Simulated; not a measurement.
# Ca3Rh2O8, PBE: a self-consistent calculation at fixed positions

Program: an electronic-structure code (development build), plane waves with its own PAW datasets. The cell is a known structure type with other elements put in, at an estimated volume. It was generated, and needn't be a real material.

## Input

Lengths are in Å, energies in eV and positions fractional. Keys for the starting density, mixing and convergence are left out.

```yaml
crystal:
  lattice:
    - [0.0, 5.475283, 0.0]
    - [4.8736, -2.737641, 0.0]
    - [-1.643827, 2.737641, -6.352768]
  atoms:
    - { symbol: Ca, position: [0.0, 0.0, 0.0] }
    - { symbol: Ca, position: [0.7997, 0.1992, 0.5998] }
    - { symbol: Ca, position: [0.2003, 0.8008, 0.4002] }
    - { symbol: Rh, position: [0.5926, 0.4032, 0.218] }
    - { symbol: Rh, position: [0.4074, 0.5968, 0.782] }
    - { symbol: O, position: [0.734, 0.761, 0.293] }
    - { symbol: O, position: [0.266, 0.239, 0.707] }
    - { symbol: O, position: [0.674, 0.306, 0.958] }
    - { symbol: O, position: [0.326, 0.694, 0.042] }
    - { symbol: O, position: [0.7867, 0.7296, 0.6942] }
    - { symbol: O, position: [0.7513, 0.2704, 0.3058] }
    - { symbol: O, position: [0.2133, 0.2704, 0.3058] }
    - { symbol: O, position: [0.2487, 0.7296, 0.6942] }
kpoints:
  mp_grid: { grid: [4, 4, 3], shift: [0.5, 0.0, 0.0] }
magnetization:
  spin_polarized: false
scf:
  occupations: { method: fermi_dirac }
  lower_state_search: "off"
hamiltonian:
  pseudopotentials: { kind: paw }
  xc: pbe
basis:
  ecutwfc: 420
```

## Result

- Free energy: -22792.8067 eV per cell, -1753.2928 eV per atom (its zero depends on the PAW datasets)
- Energy extrapolated to zero smearing: -22792.7942 eV per cell
- Valence electrons: 112
- k-points at the start of the run: 24
- Spin: not polarised

Electrons near each atom are the smooth valence density's integral over a sphere (radii in Å: Ca 1.40, Rh 1.40, O 0.95). The spheres may overlap, only waves up to 11 Å⁻¹ are summed, and the values aren't ionic charges.

| Atom | Electrons |
|---|---|
| Ca 1 | 8.42 |
| Ca 2 | 8.45 |
| Ca 3 | 8.45 |
| Rh 4 | 18.60 |
| Rh 5 | 18.60 |
| O 6 | 5.82 |
| O 7 | 5.82 |
| O 8 | 5.86 |
| O 9 | 5.86 |
| O 10 | 5.75 |
| O 11 | 5.75 |
| O 12 | 5.75 |
| O 13 | 5.75 |

Long-wave Fourier components of the smooth valence density, as its integral over the cell times exp(-iG·r), in electrons:

| h k l | d, Å | Re | Im |
|---|---|---|---|
| 0 0 1 | 6.353 | 0.87 | 0.00 |
| 0 1 0 | 4.718 | -15.8 | 0.00 |
| 1 0 0 | 4.632 | -13.9 | 0.00 |
| 1 -1 1 | 4.632 | -13.9 | 0.00 |
| 0 1 -1 | 4.344 | 10.1 | 0.00 |
| 1 0 1 | 4.266 | 7.95 | 0.00 |
| 1 -1 0 | 4.266 | 7.95 | 0.00 |
| 0 1 1 | 3.402 | -15.5 | 0.00 |
| 1 0 -1 | 3.375 | -18.1 | 0.00 |
| 1 -1 2 | 3.375 | -18.1 | 0.00 |
| 0 0 2 | 3.176 | -24.8 | 0.00 |
| 0 1 -2 | 3.007 | 24.6 | 0.00 |
| 1 0 2 | 2.977 | 24.0 | 0.00 |
| 1 -1 -1 | 2.977 | 24.0 | 0.00 |

This state isn't known to be the ground state.
